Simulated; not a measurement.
# B4Ag8, r2SCAN: a self-consistent calculation at fixed positions

Program: an electronic-structure code (development build), plane waves with its own PAW datasets. The cell is a stack of two films. It was generated, and needn't be a real material.

## Input

Lengths are in Å, energies in eV and positions fractional. Keys for the starting density, mixing and convergence are left out.

```yaml
crystal:
  lattice:
    - [4.186649, 0.003921, -2.0e-06]
    - [1.486122, -3.123518, 0.029866]
    - [-8.0e-06, -0.138263, 14.212628]
  atoms:
    - { symbol: B, position: [0.530103, 0.18703, 0.049531] }
    - { symbol: B, position: [0.154773, 0.910387, 0.1883] }
    - { symbol: B, position: [0.402194, 0.753444, 0.09826] }
    - { symbol: B, position: [0.027959, 0.470163, 0.238469] }
    - { symbol: Ag, position: [0.987231, 0.473552, 0.077906] }
    - { symbol: Ag, position: [0.586928, 0.15843, 0.213346] }
    - { symbol: Ag, position: [0.444734, 0.962009, 0.399945] }
    - { symbol: Ag, position: [0.782943, 0.285223, 0.621674] }
    - { symbol: Ag, position: [0.120773, 0.628372, 0.846903] }
    - { symbol: Ag, position: [0.773003, 0.29275, 0.450041] }
    - { symbol: Ag, position: [0.115678, 0.63296, 0.678903] }
    - { symbol: Ag, position: [0.442583, 0.967974, 0.897028] }
kpoints:
  mp_grid: { grid: [5, 6, 2], shift: [0.5, 0.0, 0.5] }
magnetization:
  spin_polarized: false
scf:
  occupations: { method: fermi_dirac }
  lower_state_search: "off"
hamiltonian:
  pseudopotentials: { kind: paw }
  xc: r2scan
basis:
  ecutwfc: 500
```

## Result

- Free energy: -61441.2856 eV per cell, -5120.1071 eV per atom (its zero depends on the PAW datasets)
- Energy extrapolated to zero smearing: -61441.2293 eV per cell
- Valence electrons: 164
- k-points at the start of the run: 30
- Spin: not polarised

Electrons near each atom are the smooth valence density's integral over a sphere (radii in Å: B 1.15, Ag 1.40). The spheres may overlap, only waves up to 11 Å⁻¹ are summed, and the values aren't ionic charges.

| Atom | Electrons |
|---|---|
| B 1 | 2.84 |
| B 2 | 3.25 |
| B 3 | 3.24 |
| B 4 | 2.76 |
| Ag 5 | 18.57 |
| Ag 6 | 18.54 |
| Ag 7 | 18.48 |
| Ag 8 | 18.51 |
| Ag 9 | 18.65 |
| Ag 10 | 18.59 |
| Ag 11 | 18.54 |
| Ag 12 | 18.56 |

Long-wave Fourier components of the smooth valence density, as its integral over the cell times exp(-iG·r), in electrons:

| h k l | d, Å | Re | Im |
|---|---|---|---|
| 0 0 1 | 14.211 | -1.67 | 4.49 |
| 0 0 2 | 7.105 | 0.70 | 0.67 |
| 0 0 3 | 4.737 | -9.83 | -5.26 |
| 1 0 0 | 3.782 | 0.79 | 4.95 |
| 1 0 -1 | 3.663 | -12.2 | -46.9 |
| 1 0 1 | 3.647 | 21.8 | -0.32 |
| 0 0 4 | 3.553 | -42.6 | 30.1 |
| 1 0 -2 | 3.350 | -19.9 | 42.5 |
| 1 0 2 | 3.327 | 16.9 | -16.4 |
| 1 1 0 | 3.166 | -10.8 | 10.7 |
| 0 1 0 | 3.124 | -3.89 | -12.8 |
| 1 1 1 | 3.099 | -39.9 | 21.3 |
| 1 1 -1 | 3.082 | -20.0 | 1.11 |
| 0 1 1 | 3.064 | -26.3 | 0.95 |

This state isn't known to be the ground state.
